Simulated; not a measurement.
# C2H2, PBE: a self-consistent calculation at fixed positions

Program: an electronic-structure code (development build), plane waves with its own PAW datasets. The system is an isolated atom, molecule or cluster in a periodic box.

## Input

Lengths are in Å, energies in eV and positions fractional. Keys for the starting density, mixing and convergence are left out.

```yaml
crystal:
  lattice:
    - [9.30364, 0.0, 0.0]
    - [0.0, 7.645075, 0.0]
    - [0.0, 0.0, 9.367399]
  atoms:
    - { symbol: C, position: [0.545402944, 0.522467007, 0.543990221] }
    - { symbol: C, position: [0.453557843, 0.493078205, 0.454395097] }
    - { symbol: H, position: [0.623286174, 0.54155978, 0.625850272] }
    - { symbol: H, position: [0.376713826, 0.45844022, 0.374149728] }
kpoints:
  mp_grid: { grid: [1, 1, 1], shift: [0.0, 0.0, 0.0] }
magnetization:
  spin_polarized: false
scf:
  occupations: { method: fixed }
  lower_state_search: "off"
hamiltonian:
  pseudopotentials: { kind: paw }
  xc: pbe
basis:
  ecutwfc: 420
```

## Result

- Free energy: -531.3381 eV per cell, -132.8345 eV per atom (its zero depends on the PAW datasets)
- Valence electrons: 10
- k-points at the start of the run: 1
- Spin: not polarised

Electrons near each atom are the smooth valence density's integral over a sphere (radii in Å: C 1.06, H 0.66). The spheres may overlap, only waves up to 11 Å⁻¹ are summed, and the values aren't ionic charges.

| Atom | Electrons |
|---|---|
| C 1 | 4.46 |
| C 2 | 4.46 |
| H 3 | 0.86 |
| H 4 | 0.85 |

Long-wave Fourier components of the smooth valence density, as its integral over the cell times exp(-iG·r), in electrons:

| h k l | d, Å | Re | Im |
|---|---|---|---|
| 0 0 1 | 9.367 | -8.67 | -0.04 |
| 1 0 0 | 9.304 | -8.66 | -0.02 |
| 0 1 0 | 7.645 | -9.02 | 0.37 |
| 1 0 1 | 6.601 | 6.30 | 0.05 |
| 1 0 -1 | 6.601 | 8.83 | -0.01 |
| 0 1 1 | 5.923 | 7.40 | -0.29 |
| 0 1 -1 | 5.923 | 8.26 | -0.38 |
| 1 1 0 | 5.907 | 7.40 | -0.30 |
| 1 -1 0 | 5.907 | 8.26 | 0.36 |
| 1 1 1 | 4.996 | -5.02 | 0.21 |
| 1 1 -1 | 4.996 | -8.01 | 0.34 |
| 1 -1 1 | 4.996 | -6.36 | -0.34 |
| 1 -1 -1 | 4.996 | -8.01 | -0.31 |
| 0 0 2 | 4.684 | 5.55 | 0.05 |

This state isn't known to be the ground state.
